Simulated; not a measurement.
# Eu2P2Se2, r2SCAN: a self-consistent calculation at fixed positions

Program: an electronic-structure code (development build), plane waves with its own PAW datasets. The cell is a known structure type with other elements put in, at an estimated volume. It was generated, and needn't be a real material.

## Input

Lengths are in Å, energies in eV and positions fractional. Keys for the starting density, mixing and convergence are left out.

```yaml
crystal:
  lattice:
    - [0.0, 0.0, 5.205919]
    - [3.738414, 0.0, 0.0]
    - [1.869207, 6.657227, -2.60296]
  atoms:
    - { symbol: Eu, position: [0.6188, 0.8812, 0.2376] }
    - { symbol: Eu, position: [0.3812, 0.1188, 0.7624] }
    - { symbol: P, position: [0.221, 0.5, 0.0] }
    - { symbol: P, position: [0.779, 0.5, 0.0] }
    - { symbol: Se, position: [0.211, 0.789, 0.422] }
    - { symbol: Se, position: [0.789, 0.211, 0.578] }
kpoints:
  mp_grid: { grid: [4, 5, 3], shift: [0.0, 0.5, 0.5] }
magnetization:
  spin_polarized: false
scf:
  occupations: { method: fermi_dirac }
hamiltonian:
  pseudopotentials: { kind: paw }
  xc: r2scan
basis:
  ecutwfc: 500
```

## Result

- Free energy: -30026.3063 eV per cell, -5004.3844 eV per atom (its zero depends on the PAW datasets)
- Energy extrapolated to zero smearing: -30026.1900 eV per cell
- Valence electrons: 76
- k-points at the start of the run: 31
- Spin: not polarised

Electrons near each atom are the smooth valence density's integral over a sphere (radii in Å: Eu 1.40, P 1.39, Se 1.40). The spheres may overlap, only waves up to 11 Å⁻¹ are summed, and the values aren't ionic charges.

| Atom | Electrons |
|---|---|
| Eu 1 | 14.79 |
| Eu 2 | 14.79 |
| P 3 | 4.55 |
| P 4 | 4.55 |
| Se 5 | 15.04 |
| Se 6 | 15.04 |

Long-wave Fourier components of the smooth valence density, as its integral over the cell times exp(-iG·r), in electrons:

| h k l | d, Å | Re | Im |
|---|---|---|---|
| 0 0 1 | 6.657 | -15.4 | 0.00 |
| 1 0 -1 | 4.848 | -11.4 | 0.00 |
| 1 0 0 | 4.848 | -11.4 | 0.00 |
| 0 1 0 | 3.599 | 17.2 | 0.00 |
| 0 1 1 | 3.599 | 17.2 | 0.00 |
| 1 0 -2 | 3.377 | -1.94 | 0.00 |
| 1 0 1 | 3.377 | -1.94 | 0.00 |
| 0 0 2 | 3.329 | -3.31 | 0.00 |
| 1 1 0 | 3.037 | 2.14 | 0.00 |
| 1 -1 -1 | 3.037 | 2.13 | 0.00 |
| 0 1 2 | 2.859 | -28.6 | 0.00 |
| 0 1 -1 | 2.859 | -28.5 | 0.00 |
| 1 1 1 | 2.763 | -20.0 | 0.00 |
| 1 1 -1 | 2.763 | -20.0 | 0.00 |

This state isn't known to be the ground state.
